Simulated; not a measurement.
# BeH, B3LYP: a self-consistent calculation at fixed positions

Program: an electronic-structure code (development build), plane waves with its own PAW datasets. The cell is a known structure type with other elements put in, then strained and with its atoms displaced. It was generated, and needn't be a real material.

## Input

Lengths are in Å, energies in eV and positions fractional. Keys for the starting density, mixing and convergence are left out.

```yaml
crystal:
  lattice:
    - [0.027787, 2.040125, 1.940888]
    - [1.948695, 0.049015, 1.91966]
    - [2.014843, 2.085045, -0.017133]
  atoms:
    - { symbol: Be, position: [0.978831, 0.921766, 0.073087] }
    - { symbol: H, position: [0.555404, 0.479188, 0.490917] }
kpoints:
  mp_grid: { grid: [5, 5, 5], shift: [0, 0, 0] }
magnetization:
  spin_polarized: false
scf:
  occupations: { method: fermi_dirac }
hamiltonian:
  pseudopotentials: { kind: paw }
  xc: b3lyp
basis:
  ecutwfc: 420
```

## Result

The hybrid ran on the mesh above. Its free energy and density were then corrected to a 8×8×8 mesh, by adding the change that a BLYP run showed between the two meshes.

- Free energy: -107.6386 eV per cell, -53.8193 eV per atom (its zero depends on the PAW datasets)
- Valence electrons: 3
- k-points at the start of the run: 63
- Spin: not polarised

Electrons near each atom are the smooth valence density's integral over a sphere (radii in Å: Be 1.31, H 0.66). The spheres may overlap, only waves up to 11 Å⁻¹ are summed, and the values aren't ionic charges.

| Atom | Electrons |
|---|---|
| Be 1 | 1.59 |
| H 2 | 0.63 |

Long-wave Fourier components of the smooth valence density, as its integral over the cell times exp(-iG·r), in electrons:

| h k l | d, Å | Re | Im |
|---|---|---|---|
| 0 0 1 | 2.335 | -0.40 | -0.13 |
| 1 1 1 | 2.307 | -0.38 | 0.13 |
| 1 0 0 | 2.268 | -0.37 | 0.22 |
| 0 1 0 | 2.235 | -0.44 | 0.00 |
| 1 0 1 | 2.036 | 0.43 | -0.13 |
| 0 1 1 | 1.966 | 0.39 | 0.08 |
| 1 1 0 | 1.939 | 0.36 | -0.14 |
| 1 1 2 | 1.449 | 0.17 | -0.01 |
| 2 1 1 | 1.406 | 0.12 | -0.11 |
| 0 1 -1 | 1.402 | 0.16 | -0.03 |
| 1 0 -1 | 1.394 | 0.12 | -0.11 |
| 1 -1 0 | 1.382 | 0.12 | -0.07 |
| 1 2 1 | 1.367 | 0.14 | -0.04 |
| 1 0 2 | 1.236 | -0.15 | 0.04 |

This state isn't known to be the ground state.
